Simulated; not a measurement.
# CsHgBr3, PBE: a self-consistent calculation at fixed positions

Program: an electronic-structure code (development build), plane waves with its own PAW datasets. The cell is a known structure type with other elements put in, then strained and with its atoms displaced. It was generated, and needn't be a real material.

## Input

Lengths are in Å, energies in eV and positions fractional. Keys for the starting density, mixing and convergence are left out.

```yaml
crystal:
  lattice:
    - [5.761414, 0.012372, -0.010035]
    - [0.012372, 5.77561, 0.007948]
    - [-0.010035, 0.007948, 5.760891]
  atoms:
    - { symbol: Cs, position: [0.021538, 0.998702, 0.999125] }
    - { symbol: Hg, position: [0.495473, 0.486658, 0.481463] }
    - { symbol: Br, position: [0.974732, 0.466709, 0.494405] }
    - { symbol: Br, position: [0.505685, 0.013147, 0.526407] }
    - { symbol: Br, position: [0.542894, 0.50711, 0.048669] }
kpoints:
  mp_grid: { grid: [3, 3, 3], shift: [0.5, 0.5, 0.0] }
magnetization:
  spin_polarized: false
scf:
  occupations: { method: fermi_dirac }
  lower_state_search: "off"
hamiltonian:
  pseudopotentials: { kind: paw }
  xc: pbe
basis:
  ecutwfc: 420
```

## Result

- Free energy: -27838.4487 eV per cell, -5567.6897 eV per atom (its zero depends on the PAW datasets)
- Energy extrapolated to zero smearing: -27838.4425 eV per cell
- Valence electrons: 50
- k-points at the start of the run: 14
- Spin: not polarised

Electrons near each atom are the smooth valence density's integral over a sphere (radii in Å: Cs 1.40, Hg 1.40, Br 1.40). The spheres may overlap, only waves up to 11 Å⁻¹ are summed, and the values aren't ionic charges.

| Atom | Electrons |
|---|---|
| Cs 1 | 6.67 |
| Hg 2 | 18.45 |
| Br 3 | 6.03 |
| Br 4 | 6.03 |
| Br 5 | 6.08 |

Long-wave Fourier components of the smooth valence density, as its integral over the cell times exp(-iG·r), in electrons:

| h k l | d, Å | Re | Im |
|---|---|---|---|
| 0 1 0 | 5.776 | -16.2 | -2.77 |
| 1 0 0 | 5.761 | -16.3 | 1.22 |
| 0 0 1 | 5.761 | -16.5 | -2.93 |
| 1 1 0 | 4.088 | 15.4 | -1.31 |
| 0 1 1 | 4.084 | 15.5 | 6.76 |
| 1 0 -1 | 4.081 | 15.4 | -2.15 |
| 0 1 -1 | 4.073 | 15.5 | -1.24 |
| 1 -1 0 | 4.070 | 15.3 | -2.46 |
| 1 0 1 | 4.067 | 15.9 | 2.26 |
| 1 1 -1 | 3.334 | 0.18 | 0.85 |
| 1 1 1 | 3.333 | -0.34 | -5.12 |
| 1 -1 -1 | 3.331 | 0.45 | 2.51 |
| 1 -1 1 | 3.317 | -0.17 | -3.49 |
| 0 2 0 | 2.888 | 22.3 | 2.44 |

This state isn't known to be the ground state.
